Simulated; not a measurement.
# FePtSb, PBE: a self-consistent calculation at fixed positions

Program: an electronic-structure code (development build), plane waves with its own PAW datasets. The cell is a known structure type with other elements put in, then strained and with its atoms displaced. It was generated, and needn't be a real material.

## Input

Lengths are in Å, energies in eV and positions fractional. Keys for the starting density, mixing and convergence are left out.

```yaml
crystal:
  lattice:
    - [-0.015747, 3.03346, 2.979764]
    - [2.9961, -0.017851, 2.981868]
    - [2.980298, 3.019761, -0.002048]
  atoms:
    - { symbol: Fe, position: [0.26993, 0.250619, 0.241908] }
    - { symbol: Pt, position: [0.532295, 0.530085, 0.445336] }
    - { symbol: Sb, position: [0.014711, 0.938107, 0.083253] }
kpoints:
  mp_grid: { grid: [5, 5, 5], shift: [0.0, 0.0, 0.5] }
magnetization:
  spin_polarized: false
scf:
  occupations: { method: fermi_dirac }
  lower_state_search: "off"
hamiltonian:
  pseudopotentials: { kind: paw }
  xc: pbe
basis:
  ecutwfc: 420
```

## Result

- Free energy: -23487.2746 eV per cell, -7829.0915 eV per atom (its zero depends on the PAW datasets)
- Energy extrapolated to zero smearing: -23487.1959 eV per cell
- Valence electrons: 49
- k-points at the start of the run: 63
- Spin: not polarised

Electrons near each atom are the smooth valence density's integral over a sphere (radii in Å: Fe 1.40, Pt 1.40, Sb 1.40). The spheres may overlap, only waves up to 11 Å⁻¹ are summed, and the values aren't ionic charges.

| Atom | Electrons |
|---|---|
| Fe 1 | 16.05 |
| Pt 2 | 17.07 |
| Sb 3 | 13.30 |

Long-wave Fourier components of the smooth valence density, as its integral over the cell times exp(-iG·r), in electrons:

| h k l | d, Å | Re | Im |
|---|---|---|---|
| 0 1 0 | 3.483 | -2.97 | -6.32 |
| 1 0 0 | 3.479 | -3.70 | -10.7 |
| 0 0 1 | 3.458 | -2.30 | -21.3 |
| 1 1 1 | 3.455 | -1.64 | 10.7 |
| 1 0 1 | 3.035 | 6.61 | -2.74 |
| 0 1 1 | 2.996 | 8.00 | -0.04 |
| 1 1 0 | 2.982 | 7.03 | -0.11 |
| 1 -1 0 | 2.143 | 21.6 | -4.09 |
| 0 1 -1 | 2.129 | 18.8 | 0.89 |
| 2 1 1 | 2.126 | 21.5 | -5.51 |
| 1 1 2 | 2.121 | 20.2 | -2.49 |
| 1 2 1 | 2.114 | 21.7 | -1.38 |
| 1 0 -1 | 2.113 | 20.4 | -2.56 |
| 1 -1 1 | 1.831 | -2.82 | -13.8 |

This state isn't known to be the ground state.
